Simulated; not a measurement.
# Co6MgP4, a composed functional: a self-consistent calculation at fixed positions

Program: an electronic-structure code (development build), plane waves with its own PAW datasets. The cell is strained, with displaced atoms. It was generated, and needn't be a real material.

## Input

Lengths are in Å, energies in eV and positions fractional. Keys for the starting density, mixing and convergence are left out.

```yaml
crystal:
  lattice:
    - [3.385911, 5.802181, 0.023161]
    - [-3.323246, 5.766001, -0.012933]
    - [0.018459, 0.00302, 3.403866]
  atoms:
    - { symbol: Co, position: [0.521396, 0.924946, 0.018544] }
    - { symbol: Co, position: [0.915606, 0.539635, 0.967964] }
    - { symbol: Co, position: [0.536409, 0.517649, 0.008642] }
    - { symbol: Co, position: [0.204816, 0.61307, 0.480294] }
    - { symbol: Co, position: [0.622038, 0.218029, 0.468773] }
    - { symbol: Co, position: [0.159239, 0.236767, 0.458596] }
    - { symbol: Mg, position: [0.988735, 0.976409, 0.966199] }
    - { symbol: P, position: [0.833146, 0.364846, 0.468494] }
    - { symbol: P, position: [0.357745, 0.816727, 0.530918] }
    - { symbol: P, position: [0.839858, 0.787291, 0.481226] }
    - { symbol: P, position: [0.359458, 0.320796, 0.028763] }
kpoints:
  mp_grid: { grid: [3, 3, 5], shift: [0.0, 0.0, 0.5] }
magnetization:
  spin_polarized: false
scf:
  occupations: { method: gaussian, width: 0.0339 }
  lower_state_search: "off"
hamiltonian:
  pseudopotentials: { kind: paw }
  xc:
    exchange: { pbe: { weight: 1.0, kappa: 1.146, mu: 0.2389 } }
    correlation: lda
basis:
  ecutwfc: 420
```

## Result

- Free energy: -36044.7206 eV per cell, -3276.7928 eV per atom (its zero depends on the PAW datasets)
- Energy extrapolated to zero smearing: -36044.7185 eV per cell
- Valence electrons: 132
- k-points at the start of the run: 23
- Spin: not polarised

Electrons near each atom are the smooth valence density's integral over a sphere (radii in Å: Co 1.39, Mg 1.40, P 1.39). The spheres may overlap, only waves up to 11 Å⁻¹ are summed, and the values aren't ionic charges.

| Atom | Electrons |
|---|---|
| Co 1 | 16.95 |
| Co 2 | 17.34 |
| Co 3 | 17.25 |
| Co 4 | 17.44 |
| Co 5 | 17.33 |
| Co 6 | 17.40 |
| Mg 7 | 9.07 |
| P 8 | 5.79 |
| P 9 | 5.12 |
| P 10 | 5.19 |
| P 11 | 5.40 |

Long-wave Fourier components of the smooth valence density, as its integral over the cell times exp(-iG·r), in electrons:

| h k l | d, Å | Re | Im |
|---|---|---|---|
| 1 0 0 | 5.831 | -7.63 | -2.50 |
| 1 1 0 | 5.784 | -5.18 | 4.27 |
| 0 1 0 | 5.776 | -17.1 | -5.76 |
| 0 0 1 | 3.404 | 3.16 | -6.52 |
| 2 1 0 | 3.359 | -12.7 | 0.80 |
| 1 -1 0 | 3.354 | -10.3 | 0.88 |
| 1 2 0 | 3.328 | -9.14 | -1.39 |
| 1 0 1 | 2.953 | -13.3 | 27.0 |
| 0 1 -1 | 2.943 | 4.13 | 24.4 |
| 1 1 1 | 2.936 | -6.54 | -20.4 |
| 1 1 -1 | 2.931 | -9.72 | -21.8 |
| 1 0 -1 | 2.926 | -7.14 | 16.8 |
| 0 1 1 | 2.922 | -6.67 | 22.9 |
| 2 0 0 | 2.915 | 18.7 | -21.2 |

This state isn't known to be the ground state.
